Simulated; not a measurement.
# Sr2TeAs6, r2SCAN: a self-consistent calculation at fixed positions

Program: an electronic-structure code (development build), plane waves with its own PAW datasets. The cell is a known structure type with other elements put in, then strained and with its atoms displaced. It was generated, and needn't be a real material.

## Input

Lengths are in Å, energies in eV and positions fractional. Keys for the starting density, mixing and convergence are left out.

```yaml
crystal:
  lattice:
    - [-0.000464, 4.837648, 4.83784]
    - [4.837973, 0.004122, 4.833255]
    - [4.843512, 4.838602, -0.001418]
  atoms:
    - { symbol: Sr, position: [0.232776, 0.237958, 0.259469] }
    - { symbol: Sr, position: [0.729532, 0.747787, 0.798029] }
    - { symbol: Te, position: [0.970759, 1.2e-05, 0.013705] }
    - { symbol: As, position: [0.73738, 0.229089, 0.261501] }
    - { symbol: As, position: [0.233614, 0.745219, 0.245401] }
    - { symbol: As, position: [0.238728, 0.768658, 0.750214] }
    - { symbol: As, position: [0.782395, 0.238054, 0.74569] }
    - { symbol: As, position: [0.265911, 0.275355, 0.738074] }
    - { symbol: As, position: [0.750203, 0.772932, 0.2161] }
kpoints:
  mp_grid: { grid: [3, 3, 3], shift: [0.0, 0.0, 0.5] }
magnetization:
  spin_polarized: false
scf:
  occupations: { method: fermi_dirac }
  lower_state_search: "off"
hamiltonian:
  pseudopotentials: { kind: paw }
  xc: r2scan
basis:
  ecutwfc: 500
```

## Result

- Free energy: -43288.0763 eV per cell, -4809.7863 eV per atom (its zero depends on the PAW datasets)
- Energy extrapolated to zero smearing: -43287.9782 eV per cell
- Valence electrons: 126
- k-points at the start of the run: 14
- Spin: not polarised

Electrons near each atom are the smooth valence density's integral over a sphere (radii in Å: Sr 1.40, Te 1.40, As 1.40). The spheres may overlap, only waves up to 11 Å⁻¹ are summed, and the values aren't ionic charges.

| Atom | Electrons |
|---|---|
| Sr 1 | 7.99 |
| Sr 2 | 8.00 |
| Te 3 | 15.12 |
| As 4 | 14.13 |
| As 5 | 14.02 |
| As 6 | 14.02 |
| As 7 | 14.23 |
| As 8 | 13.80 |
| As 9 | 14.36 |

Long-wave Fourier components of the smooth valence density, as its integral over the cell times exp(-iG·r), in electrons:

| h k l | d, Å | Re | Im |
|---|---|---|---|
| 0 0 1 | 5.589 | 15.9 | -1.21 |
| 1 0 0 | 5.588 | 15.5 | 2.33 |
| 1 1 1 | 5.587 | 13.6 | 1.76 |
| 0 1 0 | 5.581 | 17.4 | 0.12 |
| 0 1 1 | 4.841 | 24.0 | 3.40 |
| 1 1 0 | 4.836 | 23.9 | 7.17 |
| 1 0 1 | 4.836 | 23.9 | 5.96 |
| 1 0 -1 | 3.424 | -1.72 | 5.97 |
| 1 1 2 | 3.423 | -1.81 | -1.55 |
| 2 1 1 | 3.421 | -0.47 | 9.27 |
| 1 -1 0 | 3.420 | -0.66 | 5.62 |
| 1 2 1 | 3.419 | -0.23 | 6.45 |
| 0 1 -1 | 3.419 | -0.70 | 10.0 |
| 0 1 2 | 2.920 | 8.14 | -0.39 |

This state isn't known to be the ground state.
